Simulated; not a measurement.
# Ni2Pr2, r2SCAN +U: a self-consistent calculation at fixed positions

Program: an electronic-structure code (development build), plane waves with its own PAW datasets. The cell matches entry 1534001 of the Crystallography Open Database, at 1.019 times its volume per atom.

## Input

Lengths are in Å, energies in eV and positions fractional. Keys for the starting density, mixing and convergence are left out.

```yaml
crystal:
  lattice:
    - [1.92727257, 5.30431376, 0.0]
    - [1.92727257, -5.30431376, 0.0]
    - [0.0, 0.0, -4.39619593]
  atoms:
    - { symbol: Ni, position: [0.0724, 0.9276, 0.25], spin: 2.0 }
    - { symbol: Ni, position: [0.9276, 0.0724, 0.75], spin: 2.0 }
    - { symbol: Pr, position: [0.36178, 0.63822, 0.25], spin: -2.0 }
    - { symbol: Pr, position: [0.63822, 0.36178, 0.75], spin: -2.0 }
  symmetry: { detect: false, time_reversal: true }
kpoints:
  mp_grid: { grid: [5, 5, 4], shift: [0.0, 0.0, 0.0] }
magnetization:
  spin_polarized: true
scf:
  occupations: { method: fermi_dirac }
  lower_state_search: "off"
hamiltonian:
  pseudopotentials: { kind: paw }
  xc: r2scan
  hubbard:
    projectors: all-electron-ortho-atomic
    sites:
      - { species: Ni, l: d, u: 5.02, j: 0.89 }
      - { species: Pr, l: f, u: 6.5, j: 0.79 }
basis:
  ecutwfc: 500
```

## Result

- Free energy: -25585.2382 eV per cell, -6396.3096 eV per atom (its zero depends on the PAW datasets)
- Energy extrapolated to zero smearing: -25585.1841 eV per cell
- Valence electrons: 62
- k-points at the start of the run: 51
- Spin: collinear
- Total spin moment of the cell: about -3.5 μB

Electrons near each atom are the smooth valence density's integral over a sphere (radii in Å: Ni 1.38, Pr 1.40). The spheres may overlap, only waves up to 11 Å⁻¹ are summed, and the values aren't ionic charges. The spin moments are the program's own, from other spheres that don't overlap.

| Atom | Electrons | Spin moment, μB |
|---|---|---|
| Ni 1 | 17.55 | 0.91 |
| Ni 2 | 17.55 | 0.91 |
| Pr 3 | 10.44 | -2.19 |
| Pr 4 | 10.44 | -2.19 |

Long-wave Fourier components of the smooth valence density, as its integral over the cell times exp(-iG·r), in electrons:

| h k l | d, Å | Re | Im |
|---|---|---|---|
| 1 -1 0 | 5.304 | 16.9 | 0.00 |
| 0 1 0 | 3.623 | 17.5 | 0.00 |
| 1 0 0 | 3.623 | 17.5 | 0.00 |
| 1 -1 1 | 3.385 | -9.89 | 0.00 |
| 1 -1 -1 | 3.385 | 9.89 | 0.00 |
| 0 1 1 | 2.796 | 19.2 | 0.00 |
| 0 1 -1 | 2.796 | -19.2 | 0.00 |
| 1 0 1 | 2.796 | -19.2 | 0.00 |
| 1 0 -1 | 2.796 | 19.2 | 0.00 |
| 2 -2 0 | 2.652 | -15.1 | 0.00 |
| 1 -2 0 | 2.606 | 12.8 | 0.00 |
| 2 -1 0 | 2.606 | 12.8 | 0.00 |
| 2 -2 1 | 2.271 | -24.4 | 0.00 |
| 2 -2 -1 | 2.271 | 24.4 | 0.00 |

This state isn't known to be the ground state. An open f shell has many self-consistent states, and a run often ends in a higher one.
